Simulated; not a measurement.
# Si4N6Be2, r2SCAN: a self-consistent calculation at fixed positions

Program: an electronic-structure code (development build), plane waves with its own PAW datasets. The cell is a known structure type with other elements put in, then strained and with its atoms displaced. It was generated, and needn't be a real material.

## Input

Lengths are in Å, energies in eV and positions fractional. Keys for the starting density, mixing and convergence are left out.

```yaml
crystal:
  lattice:
    - [4.57564, 2.574922, -0.029011]
    - [4.666159, -2.730689, 0.085818]
    - [-0.029267, 0.101806, -4.532069]
  atoms:
    - { symbol: Si, position: [0.994254, 0.310132, 0.97317] }
    - { symbol: Si, position: [0.991896, 0.669591, 0.487203] }
    - { symbol: Si, position: [0.679647, 0.995743, 0.994712] }
    - { symbol: Si, position: [0.330165, 0.009939, 0.478619] }
    - { symbol: "N", position: [0.089967, 0.34931, 0.605977] }
    - { symbol: "N", position: [0.963663, 0.617547, 0.139075] }
    - { symbol: "N", position: [0.640106, 0.897237, 0.599147] }
    - { symbol: "N", position: [0.403338, 0.045536, 0.147122] }
    - { symbol: "N", position: [0.201151, 0.756917, 0.504608] }
    - { symbol: "N", position: [0.816335, 0.167031, 0.045845] }
    - { symbol: Be, position: [0.361381, 0.659709, 0.02523] }
    - { symbol: Be, position: [0.678947, 0.352932, 0.541081] }
kpoints:
  mp_grid: { grid: [4, 4, 4], shift: [0.5, 0.0, 0.0] }
magnetization:
  spin_polarized: false
scf:
  occupations: { method: fermi_dirac }
  lower_state_search: "off"
hamiltonian:
  pseudopotentials: { kind: paw }
  xc: r2scan
basis:
  ecutwfc: 500
```

## Result

- Free energy: -5049.6164 eV per cell, -420.8014 eV per atom (its zero depends on the PAW datasets)
- Energy extrapolated to zero smearing: -5049.6056 eV per cell
- Valence electrons: 50
- k-points at the start of the run: 32
- Spin: not polarised

Electrons near each atom are the smooth valence density's integral over a sphere (radii in Å: Si 1.40, N 1.02, Be 1.31). The spheres may overlap, only waves up to 11 Å⁻¹ are summed, and the values aren't ionic charges.

| Atom | Electrons |
|---|---|
| Si 1 | 5.81 |
| Si 2 | 7.86 |
| Si 3 | 6.86 |
| Si 4 | 6.86 |
| N 5 | 5.46 |
| N 6 | 5.39 |
| N 7 | 5.52 |
| N 8 | 5.59 |
| N 9 | 5.43 |
| N 10 | 5.62 |
| Be 11 | 1.41 |
| Be 12 | 1.41 |

Long-wave Fourier components of the smooth valence density, as its integral over the cell times exp(-iG·r), in electrons:

| h k l | d, Å | Re | Im |
|---|---|---|---|
| 0 1 0 | 4.665 | 5.46 | 1.36 |
| 1 1 0 | 4.619 | -9.58 | 1.36 |
| 1 0 0 | 4.532 | 5.69 | -0.19 |
| 0 0 1 | 4.529 | -1.65 | -2.54 |
| 0 1 -1 | 3.324 | 0.32 | -5.43 |
| 1 0 1 | 3.256 | -0.82 | 6.52 |
| 1 1 -1 | 3.252 | 0.74 | -0.34 |
| 1 1 1 | 3.215 | 2.97 | 0.59 |
| 0 1 1 | 3.179 | 2.44 | -7.82 |
| 1 0 -1 | 3.154 | 0.95 | 6.83 |
| 1 2 0 | 2.702 | -5.34 | -0.80 |
| 1 -1 0 | 2.650 | -10.3 | 2.80 |
| 2 1 0 | 2.624 | -1.45 | 1.83 |
| 1 2 -1 | 2.354 | 6.82 | -6.48 |

This state isn't known to be the ground state.
